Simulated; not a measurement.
# O, PBE: a self-consistent calculation at fixed positions

Program: an electronic-structure code (development build), plane waves with its own PAW datasets. The system is an isolated atom, molecule or cluster in a periodic box.

## Input

Lengths are in Å, energies in eV and positions fractional. Keys for the starting density, mixing and convergence are left out.

```yaml
crystal:
  lattice:
    - [8.194801, 0.0, 0.0]
    - [0.0, 5.559303, 0.0]
    - [0.0, 0.0, 7.14775]
  atoms:
    - { symbol: O, position: [0.394379, 0.153273, 0.655769] }
kpoints:
  mp_grid: { grid: [1, 1, 1], shift: [0.0, 0.0, 0.0] }
magnetization:
  spin_polarized: false
scf:
  occupations: { method: fermi_dirac }
  lower_state_search: "off"
hamiltonian:
  pseudopotentials: { kind: paw }
  xc: pbe
basis:
  ecutwfc: 420
```

## Result

- Free energy: -560.3300 eV per cell, -560.3300 eV per atom (its zero depends on the PAW datasets)
- Energy extrapolated to zero smearing: -560.1390 eV per cell
- Valence electrons: 6
- k-points at the start of the run: 1
- Spin: not polarised

Electrons near each atom are the smooth valence density's integral over a sphere (radii in Å: O 0.95). The spheres may overlap, only waves up to 11 Å⁻¹ are summed, and the values aren't ionic charges.

| Atom | Electrons |
|---|---|
| O 1 | 5.00 |

Long-wave Fourier components of the smooth valence density, as its integral over the cell times exp(-iG·r), in electrons:

| h k l | d, Å | Re | Im |
|---|---|---|---|
| 1 0 0 | 8.195 | -4.48 | -3.50 |
| 0 0 1 | 7.148 | -3.12 | 4.65 |
| 0 1 0 | 5.559 | 3.06 | -4.40 |
| 1 0 1 | 5.387 | 5.06 | -1.65 |
| 1 0 -1 | 5.387 | -0.38 | 5.31 |
| 1 1 0 | 4.601 | -4.87 | 1.50 |
| 1 -1 0 | 4.601 | 0.28 | -5.09 |
| 0 1 1 | 4.388 | 1.82 | 4.68 |
| 0 1 -1 | 4.388 | -5.02 | -0.08 |
| 2 0 0 | 4.097 | 1.18 | 4.75 |
| 1 1 1 | 3.869 | 1.38 | -4.58 |
| 1 1 -1 | 3.869 | 3.72 | 3.01 |
| 1 -1 1 | 3.869 | 3.82 | 2.89 |
| 1 -1 -1 | 3.869 | -4.11 | 2.45 |

This state isn't known to be the ground state.
